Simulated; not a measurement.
# Mn12Y, a composed functional: a self-consistent calculation at fixed positions

Program: an electronic-structure code (development build), plane waves with its own PAW datasets. The cell matches entry 1523138 of the Crystallography Open Database, at 0.983 times its volume per atom.

## Input

Lengths are in Å, energies in eV and positions fractional. Keys for the starting density, mixing and convergence are left out.

```yaml
crystal:
  lattice:
    - [0.0, 0.0, 4.736341]
    - [4.273813, -4.273813, 2.368171]
    - [4.273813, 4.273813, -2.368171]
  atoms:
    - { symbol: Mn, position: [0.5, 0.777, 0.777] }
    - { symbol: Mn, position: [0.277, 0.223, 0.777] }
    - { symbol: Mn, position: [0.5, 0.223, 0.223] }
    - { symbol: Mn, position: [0.723, 0.777, 0.223] }
    - { symbol: "Y", position: [0.0, 0.0, 0.0] }
    - { symbol: Mn, position: [0.5, 0.0, 0.5] }
    - { symbol: Mn, position: [0.5, 0.5, 0.0] }
    - { symbol: Mn, position: [0.0, 0.0, 0.5] }
    - { symbol: Mn, position: [0.0, 0.5, 0.0] }
    - { symbol: Mn, position: [0.0, 0.361, 0.361] }
    - { symbol: Mn, position: [0.361, 0.639, 0.361] }
    - { symbol: Mn, position: [0.0, 0.639, 0.639] }
    - { symbol: Mn, position: [0.639, 0.361, 0.639] }
kpoints:
  mp_grid: { grid: [4, 3, 3], shift: [0.5, 0.0, 0.0] }
magnetization:
  spin_polarized: false
scf:
  occupations: { method: gaussian, width: 0.2821 }
  lower_state_search: "off"
hamiltonian:
  pseudopotentials: { kind: paw }
  xc: { exchange: { b88: 0.23, slater: 0.77 }, correlation: pbesol }
basis:
  ecutwfc: 420
```

## Result

- Free energy: -49825.5025 eV per cell, -3832.7310 eV per atom (its zero depends on the PAW datasets)
- Energy extrapolated to zero smearing: -49825.0707 eV per cell
- Valence electrons: 191
- k-points at the start of the run: 12
- Spin: not polarised

Electrons near each atom are the smooth valence density's integral over a sphere (radii in Å: Mn 1.40, Y 1.40). The spheres may overlap, only waves up to 11 Å⁻¹ are summed, and the values aren't ionic charges.

| Atom | Electrons |
|---|---|
| Mn 1 | 14.82 |
| Mn 2 | 14.82 |
| Mn 3 | 14.82 |
| Mn 4 | 14.82 |
| Y 5 | 8.96 |
| Mn 6 | 15.03 |
| Mn 7 | 15.03 |
| Mn 8 | 15.04 |
| Mn 9 | 15.04 |
| Mn 10 | 14.69 |
| Mn 11 | 14.69 |
| Mn 12 | 14.69 |
| Mn 13 | 14.69 |

Long-wave Fourier components of the smooth valence density, as its integral over the cell times exp(-iG·r), in electrons:

| h k l | d, Å | Re | Im |
|---|---|---|---|
| 0 0 1 | 6.044 | -16.8 | 0.00 |
| 0 1 0 | 6.044 | -16.8 | 0.00 |
| 0 1 1 | 4.274 | -20.3 | 0.00 |
| 0 1 -1 | 4.274 | -20.3 | 0.00 |
| 1 0 0 | 4.143 | -12.6 | 0.00 |
| 1 1 0 | 4.143 | -12.6 | 0.00 |
| 1 0 -1 | 4.143 | -12.6 | 0.00 |
| 1 1 -1 | 4.143 | -12.6 | 0.00 |
| 0 0 2 | 3.022 | 0.40 | 0.00 |
| 0 2 0 | 3.022 | 0.40 | 0.00 |
| 1 0 1 | 2.975 | 4.33 | 0.00 |
| 1 0 -2 | 2.975 | 4.33 | 0.00 |
| 1 1 1 | 2.975 | 4.33 | 0.00 |
| 1 2 0 | 2.975 | 4.33 | 0.00 |

This state isn't known to be the ground state.
